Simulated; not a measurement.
# CoSe4Sc2, PBE with spin-orbit coupling: a self-consistent calculation at fixed positions

Program: an electronic-structure code (development build), plane waves with its own PAW datasets. The cell is a known structure type with other elements put in, then strained and with its atoms displaced. It was generated, and needn't be a real material.

## Input

Lengths are in Å, energies in eV and positions fractional. Keys for the starting density, mixing and convergence are left out.

```yaml
crystal:
  lattice:
    - [0.020945, 3.52998, -0.033372]
    - [4.115367, -1.793945, 5.357182]
    - [3.272998, 0.07079, -5.404551]
  atoms:
    - { symbol: Co, position: [0.011098, 0.016075, 0.019049] }
    - { symbol: Se, position: [0.35861, 0.724061, 0.014655] }
    - { symbol: Se, position: [0.665091, 0.276754, 0.966227] }
    - { symbol: Se, position: [0.120508, 0.207302, 0.440407] }
    - { symbol: Se, position: [0.911334, 0.801354, 0.591224] }
    - { symbol: Sc, position: [0.255876, 0.529906, 0.306189] }
    - { symbol: Sc, position: [0.734281, 0.48981, 0.688788] }
kpoints:
  mp_grid: { grid: [5, 3, 3], shift: [0.0, 0.0, 0.0] }
magnetization:
  noncollinear: true
  spin_orbit: true
scf:
  occupations: { method: methfessel_paxton, width: 0.0358 }
hamiltonian:
  pseudopotentials: { kind: paw_fr }
  xc: pbe
basis:
  ecutwfc: 420
```

## Result

- Free energy: -31281.5006 eV per cell, -4468.7858 eV per atom (its zero depends on the PAW datasets)
- Energy extrapolated to zero smearing: -31281.5002 eV per cell
- Valence electrons: 103
- k-points at the start of the run: 23
- Spin: spinor wavefunctions, with every site's spin moment under 0.01 μB

Electrons near each atom are the smooth valence density's integral over a sphere (radii in Å: Co 1.39, Se 1.40, Sc 1.40). The spheres may overlap, only waves up to 11 Å⁻¹ are summed, and the values aren't ionic charges.

| Atom | Electrons |
|---|---|
| Co 1 | 16.39 |
| Se 2 | 15.10 |
| Se 3 | 15.06 |
| Se 4 | 15.13 |
| Se 5 | 15.19 |
| Sc 6 | 9.68 |
| Sc 7 | 9.87 |

Long-wave Fourier components of the smooth valence density, as its integral over the cell times exp(-iG·r), in electrons:

| h k l | d, Å | Re | Im |
|---|---|---|---|
| 0 1 0 | 6.296 | 0.71 | -0.65 |
| 0 0 1 | 5.893 | 11.6 | 2.27 |
| 0 1 -1 | 5.375 | 15.8 | 0.90 |
| 0 1 1 | 3.690 | 3.14 | -1.24 |
| 1 -1 0 | 3.398 | 14.8 | 0.12 |
| 1 0 0 | 3.398 | 17.4 | -1.79 |
| 0 2 -1 | 3.317 | 14.0 | 1.47 |
| 0 2 0 | 3.148 | -14.8 | -3.06 |
| 0 1 -2 | 3.138 | -0.16 | -0.35 |
| 1 -1 1 | 3.106 | 1.57 | 2.18 |
| 1 0 -1 | 3.047 | 5.93 | 2.11 |
| 0 0 2 | 2.947 | 35.6 | -3.36 |
| 1 0 1 | 2.850 | -33.7 | 1.47 |
| 1 -1 -1 | 2.805 | -36.2 | 2.70 |

A later search on this cell and these settings reached a state 32 meV per atom lower, so the state above isn't the ground state.
